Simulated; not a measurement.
# Li2AsCu, PBE: a self-consistent calculation at fixed positions

Program: an electronic-structure code (development build), plane waves with its own PAW datasets. The cell is a known structure type with other elements put in, at an estimated volume. It was generated, and needn't be a real material.

## Input

Lengths are in Å, energies in eV and positions fractional. Keys for the starting density, mixing and convergence are left out.

```yaml
crystal:
  lattice:
    - [0.0, 3.051379, 3.051379]
    - [3.051379, 0.0, 3.051379]
    - [3.051379, 3.051379, 0.0]
  atoms:
    - { symbol: Li, position: [0.5, 0.5, 0.5] }
    - { symbol: As, position: [0.0, 0.0, 0.0] }
    - { symbol: Cu, position: [0.75, 0.75, 0.75] }
    - { symbol: Li, position: [0.25, 0.25, 0.25] }
kpoints:
  mp_grid: { grid: [5, 5, 5], shift: [0.0, 0.0, 0.0] }
magnetization:
  spin_polarized: false
scf:
  occupations: { method: methfessel_paxton, width: 0.0238 }
  lower_state_search: "off"
hamiltonian:
  pseudopotentials: { kind: paw }
  xc: pbe
basis:
  ecutwfc: 420
```

## Result

- Free energy: -11892.5588 eV per cell, -2973.1397 eV per atom (its zero depends on the PAW datasets)
- Energy extrapolated to zero smearing: -11892.5588 eV per cell
- Valence electrons: 40
- k-points at the start of the run: 10
- Spin: not polarised

Electrons near each atom are the smooth valence density's integral over a sphere (radii in Å: Li 1.40, As 1.40, Cu 1.40). The spheres may overlap, only waves up to 11 Å⁻¹ are summed, and the values aren't ionic charges.

| Atom | Electrons |
|---|---|
| Li 1 | 2.80 |
| As 2 | 14.15 |
| Cu 3 | 18.44 |
| Li 4 | 2.86 |

Long-wave Fourier components of the smooth valence density, as the integral over the cell of the density times exp(-iG·r), in electrons:

| h k l | d, Å | Re | Im |
|---|---|---|---|
| 0 1 0 | 3.523 | 9.10 | 13.5 |
| 1 0 0 | 3.523 | 9.10 | 13.5 |
| 0 0 1 | 3.523 | 9.10 | 13.5 |
| 1 1 1 | 3.523 | 9.10 | -13.5 |
| 0 1 1 | 3.051 | -4.50 | 0.00 |
| 1 0 1 | 3.051 | -4.50 | 0.00 |
| 1 1 0 | 3.051 | -4.50 | 0.00 |
| 0 1 -1 | 2.158 | 22.8 | 0.00 |
| 1 0 -1 | 2.158 | 22.8 | 0.00 |
| 1 1 2 | 2.158 | 22.8 | 0.00 |
| 1 2 1 | 2.158 | 22.8 | 0.00 |
| 1 -1 0 | 2.158 | 22.8 | 0.00 |
| 2 1 1 | 2.158 | 22.8 | 0.00 |
| 0 2 1 | 1.840 | 5.07 | -9.18 |

This state isn't known to be the ground state.
